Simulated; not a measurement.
# NaF2, r2SCAN: a self-consistent calculation at fixed positions

Program: an electronic-structure code (development build), plane waves with its own PAW datasets. The cell is a crystal's, with a point defect. It was generated, and needn't be a real material.

## Input

Lengths are in Å, energies in eV and positions fractional. Keys for the starting density, mixing and convergence are left out.

```yaml
crystal:
  lattice:
    - [1.168639, -3.228942, -3.6e-05]
    - [0.02074, 1.836212, -2.913851]
    - [3.941125, 3.273319, -0.007858]
  atoms:
    - { symbol: Na, position: [0.031234, 0.915867, 0.022524] }
    - { symbol: F, position: [0.378917, 0.590064, 0.290459] }
    - { symbol: F, position: [0.632497, 0.489521, 0.727209] }
kpoints:
  mp_grid: { grid: [6, 6, 4], shift: [0.0, 0.0, 0.0] }
magnetization:
  spin_polarized: false
scf:
  occupations: { method: fermi_dirac, width: 0.0658 }
  lower_state_search: "off"
hamiltonian:
  pseudopotentials: { kind: paw }
  xc: r2scan
basis:
  ecutwfc: 500
```

## Result

- Free energy: -3106.7799 eV per cell, -1035.5933 eV per atom (its zero depends on the PAW datasets)
- Energy extrapolated to zero smearing: -3106.7524 eV per cell
- Valence electrons: 23
- k-points at the start of the run: 76
- Spin: not polarised

Electrons near each atom are the smooth valence density's integral over a sphere (radii in Å: Na 1.40, F 0.96). The spheres may overlap, only waves up to 11 Å⁻¹ are summed, and the values aren't ionic charges.

| Atom | Electrons |
|---|---|
| Na 1 | 8.57 |
| F 2 | 6.54 |
| F 3 | 6.51 |

Long-wave Fourier components of the smooth valence density, as its integral over the cell times exp(-iG·r), in electrons:

| h k l | d, Å | Re | Im |
|---|---|---|---|
| 0 0 1 | 4.704 | 4.99 | -0.94 |
| 1 -1 -1 | 2.919 | -4.41 | -6.39 |
| 0 1 0 | 2.913 | -4.09 | 5.85 |
| 1 0 0 | 2.913 | -0.95 | -1.03 |
| 0 1 1 | 2.760 | 10.8 | 0.93 |
| 1 0 -1 | 2.739 | 15.0 | -0.19 |
| 1 -1 0 | 2.734 | 9.20 | -3.29 |
| 0 0 2 | 2.352 | -2.94 | -0.70 |
| 1 -1 -2 | 2.286 | 4.72 | -2.73 |
| 1 0 1 | 2.277 | 0.39 | -1.46 |
| 0 1 -1 | 2.266 | 3.48 | 3.84 |
| 0 1 2 | 2.062 | 11.2 | -0.91 |
| 1 0 -2 | 2.046 | 8.47 | 0.71 |
| 1 -1 1 | 2.039 | 9.95 | -3.10 |

This state isn't known to be the ground state.
